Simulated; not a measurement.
# Mg4Sr4Sn4, a composed functional: a self-consistent calculation at fixed positions

Program: an electronic-structure code (development build), plane waves with its own PAW datasets. The cell is a crystal's, with a point defect. It was generated, and needn't be a real material.

## Input

Lengths are in Å, energies in eV and positions fractional. Keys for the starting density, mixing and convergence are left out.

```yaml
crystal:
  lattice:
    - [8.071015, -0.014667, 0.104338]
    - [-0.008822, 4.795068, 0.107459]
    - [0.111608, 0.191111, 8.642601]
  atoms:
    - { symbol: Mg, position: [0.652233, 0.271701, 0.053153] }
    - { symbol: Mg, position: [0.86667, 0.747687, 0.564742] }
    - { symbol: Mg, position: [0.150369, 0.223837, 0.436566] }
    - { symbol: Sr, position: [0.355058, 0.757204, 0.940353] }
    - { symbol: Sn, position: [0.279915, 0.263202, 0.116303] }
    - { symbol: Sn, position: [0.217696, 0.761174, 0.598033] }
    - { symbol: Sn, position: [0.766923, 0.269738, 0.376404] }
    - { symbol: Sn, position: [0.719688, 0.742535, 0.902221] }
    - { symbol: Mg, position: [0.516953, 0.274574, 0.680368] }
    - { symbol: Sr, position: [0.983321, 0.75003, 0.186373] }
    - { symbol: Sr, position: [0.013503, 0.250624, 0.806755] }
    - { symbol: Sr, position: [0.476571, 0.740921, 0.313061] }
kpoints:
  mp_grid: { grid: [3, 4, 2], shift: [0.0, 0.5, 0.5] }
magnetization:
  spin_polarized: false
scf:
  occupations: { method: fermi_dirac }
  lower_state_search: "off"
hamiltonian:
  pseudopotentials: { kind: paw }
  xc: { exchange: { pbe: 0.4, b88: 0.6 }, correlation: pbe }
basis:
  ecutwfc: 420
```

## Result

- Free energy: -46058.0234 eV per cell, -3838.1686 eV per atom (its zero depends on the PAW datasets)
- Energy extrapolated to zero smearing: -46057.9716 eV per cell
- Valence electrons: 136
- k-points at the start of the run: 12
- Spin: not polarised

Electrons near each atom are the smooth valence density's integral over a sphere (radii in Å: Mg 1.40, Sr 1.40, Sn 1.40). The spheres may overlap, only waves up to 11 Å⁻¹ are summed, and the values aren't ionic charges.

| Atom | Electrons |
|---|---|
| Mg 1 | 9.01 |
| Mg 2 | 8.88 |
| Mg 3 | 8.97 |
| Sr 4 | 8.28 |
| Sn 5 | 12.51 |
| Sn 6 | 12.44 |
| Sn 7 | 12.34 |
| Sn 8 | 12.44 |
| Mg 9 | 8.66 |
| Sr 10 | 8.08 |
| Sr 11 | 8.06 |
| Sr 12 | 8.09 |

Long-wave Fourier components of the smooth valence density, as the integral over the cell of the density times exp(-iG·r), in electrons:

| h k l | d, Å | Re | Im |
|---|---|---|---|
| 0 0 1 | 8.634 | -0.59 | -2.12 |
| 1 0 0 | 8.069 | -0.48 | 0.10 |
| 1 0 1 | 5.973 | -14.4 | 3.95 |
| 1 0 -1 | 5.820 | -12.7 | 3.48 |
| 0 1 0 | 4.792 | -3.35 | -2.35 |
| 0 0 2 | 4.317 | 11.7 | -2.63 |
| 0 1 1 | 4.271 | -14.7 | -0.13 |
| 1 -1 0 | 4.128 | 3.25 | -8.05 |
| 0 1 -1 | 4.112 | 10.6 | -1.63 |
| 1 1 0 | 4.112 | 2.64 | 0.12 |
| 2 0 0 | 4.035 | -20.2 | -2.69 |
| 1 0 2 | 3.848 | -19.1 | 0.80 |
| 1 1 1 | 3.789 | -12.3 | -0.17 |
| 1 0 -2 | 3.766 | 20.6 | -0.10 |

This state isn't known to be the ground state.
